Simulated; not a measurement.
# I4Cs4Cl9, r2SCAN: a self-consistent calculation at fixed positions

Program: an electronic-structure code (development build), plane waves with its own PAW datasets. The cell is a crystal's, with a point defect. It was generated, and needn't be a real material.

## Input

Lengths are in Å, energies in eV and positions fractional. Keys for the starting density, mixing and convergence are left out.

```yaml
crystal:
  lattice:
    - [1.759233, -6.660576, -5.108398]
    - [5.406494, 3.918074, -4.9186]
    - [7.702247, 1.277766, 5.457539]
  atoms:
    - { symbol: I, position: [0.76383, 0.254664, 0.496073] }
    - { symbol: I, position: [0.250223, 0.752231, 0.496722] }
    - { symbol: I, position: [0.991127, 0.500576, 0.999674] }
    - { symbol: I, position: [0.493862, 0.016507, 0.994226] }
    - { symbol: Cs, position: [0.969576, 0.013315, 0.999296] }
    - { symbol: Cs, position: [0.491404, 0.499834, 0.006292] }
    - { symbol: Cs, position: [0.745867, 0.770457, 0.495413] }
    - { symbol: Cs, position: [0.247262, 0.246331, 0.503617] }
    - { symbol: Cl, position: [0.851994, 0.136905, 0.302506] }
    - { symbol: Cl, position: [0.354135, 0.64541, 0.287204] }
    - { symbol: Cl, position: [0.60114, 0.869253, 0.805684] }
    - { symbol: Cl, position: [0.104119, 0.401322, 0.80074] }
    - { symbol: Cl, position: [0.65521, 0.351678, 0.72219] }
    - { symbol: Cl, position: [0.142608, 0.836459, 0.711332] }
    - { symbol: Cl, position: [0.880114, 0.610917, 0.203137] }
    - { symbol: Cl, position: [0.396418, 0.114747, 0.211178] }
    - { symbol: Cl, position: [0.814685, 0.429349, 0.330285] }
kpoints:
  mp_grid: { grid: [3, 3, 2], shift: [0.5, 0.5, 0.5] }
magnetization:
  spin_polarized: false
scf:
  occupations: { method: fermi_dirac }
  lower_state_search: "off"
hamiltonian:
  pseudopotentials: { kind: paw }
  xc: r2scan
basis:
  ecutwfc: 500
```

## Result

- Free energy: -62621.5465 eV per cell, -3683.6204 eV per atom (its zero depends on the PAW datasets)
- Energy extrapolated to zero smearing: -62621.4498 eV per cell
- Valence electrons: 167
- k-points at the start of the run: 9
- Spin: not polarised

Electrons near each atom are the smooth valence density's integral over a sphere (radii in Å: I 1.40, Cs 1.40, Cl 1.28). The spheres may overlap, only waves up to 11 Å⁻¹ are summed, and the values aren't ionic charges.

| Atom | Electrons |
|---|---|
| I 1 | 15.42 |
| I 2 | 14.92 |
| I 3 | 14.96 |
| I 4 | 14.92 |
| Cs 5 | 6.67 |
| Cs 6 | 6.67 |
| Cs 7 | 6.67 |
| Cs 8 | 6.66 |
| Cl 9 | 6.28 |
| Cl 10 | 6.14 |
| Cl 11 | 6.14 |
| Cl 12 | 6.15 |
| Cl 13 | 6.16 |
| Cl 14 | 6.14 |
| Cl 15 | 6.49 |
| Cl 16 | 6.14 |
| Cl 17 | 7.01 |

Long-wave Fourier components of the smooth valence density, as its integral over the cell times exp(-iG·r), in electrons:

| h k l | d, Å | Re | Im |
|---|---|---|---|
| 0 0 1 | 8.730 | -1.63 | -5.91 |
| 1 0 0 | 8.060 | 3.32 | 7.75 |
| 0 1 0 | 7.858 | -6.03 | -3.57 |
| 1 0 -1 | 7.188 | -8.58 | 0.16 |
| 0 1 1 | 6.964 | -2.09 | 3.68 |
| 1 1 0 | 6.309 | 0.45 | -5.98 |
| 1 -1 -1 | 5.479 | 5.39 | -2.61 |
| 1 0 1 | 5.152 | 1.75 | -2.43 |
| 1 1 -1 | 5.145 | -40.0 | 5.74 |
| 0 1 -1 | 5.129 | 3.34 | -3.71 |
| 1 -1 0 | 5.127 | -46.5 | -2.70 |
| 1 1 1 | 5.083 | -47.8 | 3.55 |
| 1 0 -2 | 4.492 | 6.08 | -2.55 |
| 0 1 2 | 4.415 | 6.26 | -3.10 |

This state isn't known to be the ground state.
